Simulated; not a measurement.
# Cs2F6Ge, r2SCAN: a self-consistent calculation at fixed positions

Program: an electronic-structure code (development build), plane waves with its own PAW datasets. The cell is a known structure type with other elements put in, then strained and with its atoms displaced. It was generated, and needn't be a real material.

## Input

Lengths are in Å, energies in eV and positions fractional. Keys for the starting density, mixing and convergence are left out.

```yaml
crystal:
  lattice:
    - [5.980441, 0.021502, 0.08165]
    - [-2.9716, 5.202386, -0.00435]
    - [0.0672, 0.034664, 4.963533]
  atoms:
    - { symbol: Cs, position: [0.327878, 0.677618, 0.705463] }
    - { symbol: Cs, position: [0.675376, 0.337945, 0.296497] }
    - { symbol: F, position: [0.136536, 0.827848, 0.230447] }
    - { symbol: F, position: [0.13438, 0.291911, 0.200489] }
    - { symbol: F, position: [0.738166, 0.890272, 0.211137] }
    - { symbol: F, position: [0.87829, 0.164517, 0.777944] }
    - { symbol: F, position: [0.282147, 0.142036, 0.763187] }
    - { symbol: F, position: [0.835401, 0.703442, 0.771721] }
    - { symbol: Ge, position: [0.005161, 0.966424, 0.973207] }
kpoints:
  mp_grid: { grid: [4, 4, 4], shift: [0.0, 0.0, 0.0] }
magnetization:
  spin_polarized: false
scf:
  occupations: { method: tetrahedron }
  lower_state_search: "off"
hamiltonian:
  pseudopotentials: { kind: paw }
  xc: r2scan
basis:
  ecutwfc: 500
```

## Result

- Free energy: -20541.6035 eV per cell, -2282.4004 eV per atom (its zero depends on the PAW datasets)
- Valence electrons: 74
- k-points at the start of the run: 36
- Spin: not polarised

Electrons near each atom are the smooth valence density's integral over a sphere (radii in Å: Cs 1.40, F 0.96, Ge 1.40). The spheres may overlap, only waves up to 11 Å⁻¹ are summed, and the values aren't ionic charges.

| Atom | Electrons |
|---|---|
| Cs 1 | 6.70 |
| Cs 2 | 6.71 |
| F 3 | 6.72 |
| F 4 | 6.71 |
| F 5 | 6.76 |
| F 6 | 6.73 |
| F 7 | 6.78 |
| F 8 | 6.80 |
| Ge 9 | 14.59 |

Long-wave Fourier components of the smooth valence density, as the integral over the cell of the density times exp(-iG·r), in electrons:

| h k l | d, Å | Re | Im |
|---|---|---|---|
| 0 1 0 | 5.213 | 17.6 | 1.74 |
| 1 0 0 | 5.202 | 21.1 | 0.10 |
| 1 -1 0 | 5.171 | 16.8 | -1.65 |
| 0 0 1 | 4.962 | 15.0 | 2.20 |
| 1 0 1 | 3.646 | 14.6 | 0.55 |
| 0 1 1 | 3.619 | 12.7 | 2.72 |
| 1 -1 1 | 3.610 | 14.2 | 3.18 |
| 0 1 -1 | 3.569 | 12.2 | 0.05 |
| 1 -1 -1 | 3.551 | 12.0 | -3.64 |
| 1 0 -1 | 3.537 | 13.1 | -0.41 |
| 1 1 0 | 3.014 | 6.96 | 1.38 |
| 1 -2 0 | 2.995 | 4.20 | -1.70 |
| 2 -1 0 | 2.989 | 6.40 | 0.97 |
| 0 2 0 | 2.606 | -8.27 | 3.32 |

This state isn't known to be the ground state.
